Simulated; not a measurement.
# Ru2Si2Ho, PBE: a self-consistent calculation at fixed positions

Program: an electronic-structure code (development build), plane waves with its own PAW datasets. The cell is a crystal's, with a point defect. It was generated, and needn't be a real material.

## Input

Lengths are in Å, energies in eV and positions fractional. Keys for the starting density, mixing and convergence are left out.

```yaml
crystal:
  lattice:
    - [-0.003684, 3.975653, -0.013823]
    - [3.969919, -0.003684, -0.021762]
    - [2.008199, 2.001916, -4.609063]
  atoms:
    - { symbol: Ru, position: [0.766011, 0.269183, 0.483409] }
    - { symbol: Si, position: [0.240387, 0.760385, 0.496285] }
    - { symbol: Ho, position: [0.012233, 0.001737, 0.994955] }
    - { symbol: Si, position: [0.376036, 0.372315, 0.236514] }
    - { symbol: Ru, position: [0.634409, 0.629712, 0.758141] }
kpoints:
  mp_grid: { grid: [5, 5, 4], shift: [0.0, 0.0, 0.5] }
magnetization:
  spin_polarized: false
scf:
  occupations: { method: fermi_dirac }
  lower_state_search: "off"
hamiltonian:
  pseudopotentials: { kind: paw }
  xc: pbe
basis:
  ecutwfc: 420
```

## Result

- Free energy: -24346.3518 eV per cell, -4869.2704 eV per atom (its zero depends on the PAW datasets)
- Energy extrapolated to zero smearing: -24346.0076 eV per cell
- Valence electrons: 61
- k-points at the start of the run: 50
- Spin: not polarised

Electrons near each atom are the smooth valence density's integral over a sphere (radii in Å: Ru 1.40, Si 1.40, Ho 1.40). The spheres may overlap, only waves up to 11 Å⁻¹ are summed, and the values aren't ionic charges.

| Atom | Electrons |
|---|---|
| Ru 1 | 15.83 |
| Si 2 | 4.14 |
| Ho 3 | 19.17 |
| Si 4 | 4.52 |
| Ru 5 | 16.00 |

Long-wave Fourier components of the smooth valence density, as its integral over the cell times exp(-iG·r), in electrons:

| h k l | d, Å | Re | Im |
|---|---|---|---|
| 0 0 1 | 4.591 | 2.86 | 9.54 |
| 0 1 1 | 3.658 | 5.41 | 3.66 |
| 1 0 1 | 3.658 | 5.02 | -16.2 |
| 1 0 0 | 3.639 | 7.79 | 15.6 |
| 0 1 0 | 3.629 | 5.07 | -2.68 |
| 1 -1 0 | 2.812 | 12.9 | -1.47 |
| 1 1 1 | 2.806 | 12.9 | -0.85 |
| 0 1 2 | 2.437 | 17.2 | -12.3 |
| 1 0 2 | 2.433 | 15.5 | 1.17 |
| 1 0 -1 | 2.417 | 15.5 | -3.27 |
| 0 1 -1 | 2.411 | 18.7 | 11.7 |
| 1 1 2 | 2.408 | 21.0 | 6.65 |
| 1 -1 -1 | 2.401 | 19.5 | -8.82 |
| 1 -1 1 | 2.395 | 19.9 | 7.69 |

This state isn't known to be the ground state.
